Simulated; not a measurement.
# Cu5Lu, PBE: a self-consistent calculation at fixed positions

Program: an electronic-structure code (development build), plane waves with its own PAW datasets. The cell is a known structure type with other elements put in, then strained and with its atoms displaced. It was generated, and needn't be a real material.

## Input

Lengths are in Å, energies in eV and positions fractional. Keys for the starting density, mixing and convergence are left out.

```yaml
crystal:
  lattice:
    - [4.853492, 0.08414, 0.150477]
    - [-2.353878, 4.096029, 0.022323]
    - [0.123177, 0.092216, 3.893225]
  atoms:
    - { symbol: Cu, position: [0.507995, 0.00802, 0.500294] }
    - { symbol: Cu, position: [0.492687, 0.470452, 0.508354] }
    - { symbol: Cu, position: [0.012042, 0.518882, 0.52957] }
    - { symbol: Cu, position: [0.310422, 0.650341, 0.998677] }
    - { symbol: Cu, position: [0.721177, 0.352606, 0.98522] }
    - { symbol: Lu, position: [0.036583, 0.025269, 0.98124] }
kpoints:
  mp_grid: { grid: [4, 4, 5], shift: [0.5, 0.0, 0.5] }
magnetization:
  spin_polarized: false
scf:
  occupations: { method: fermi_dirac }
  lower_state_search: "off"
hamiltonian:
  pseudopotentials: { kind: paw }
  xc: pbe
basis:
  ecutwfc: 420
```

## Result

- Free energy: -47858.0514 eV per cell, -7976.3419 eV per atom (its zero depends on the PAW datasets)
- Energy extrapolated to zero smearing: -47858.0007 eV per cell
- Valence electrons: 120
- k-points at the start of the run: 40
- Spin: not polarised

Electrons near each atom are the smooth valence density's integral over a sphere (radii in Å: Cu 1.40, Lu 1.40). The spheres may overlap, only waves up to 11 Å⁻¹ are summed, and the values aren't ionic charges.

| Atom | Electrons |
|---|---|
| Cu 1 | 19.06 |
| Cu 2 | 19.08 |
| Cu 3 | 19.30 |
| Cu 4 | 19.11 |
| Cu 5 | 19.29 |
| Lu 6 | 23.04 |

Long-wave Fourier components of the smooth valence density, as the integral over the cell of the density times exp(-iG·r), in electrons:

| h k l | d, Å | Re | Im |
|---|---|---|---|
| 1 0 0 | 4.240 | -5.86 | -4.91 |
| 0 1 0 | 4.133 | -15.7 | -4.92 |
| 1 -1 0 | 4.121 | -16.4 | -2.63 |
| 0 0 1 | 3.885 | 3.60 | 7.79 |
| 1 0 1 | 2.981 | 22.8 | 1.45 |
| 0 1 1 | 2.897 | 14.3 | -3.01 |
| 1 -1 1 | 2.869 | 14.7 | 2.11 |
| 1 -1 -1 | 2.786 | 12.0 | 3.91 |
| 0 1 -1 | 2.768 | 11.8 | 1.53 |
| 1 0 -1 | 2.760 | 22.9 | -5.42 |
| 1 1 0 | 2.429 | 24.9 | -1.46 |
| 2 -1 0 | 2.422 | 24.9 | -7.95 |
| 1 -2 0 | 2.362 | 27.6 | 4.69 |
| 1 1 1 | 2.129 | 46.5 | -12.6 |

This state isn't known to be the ground state.
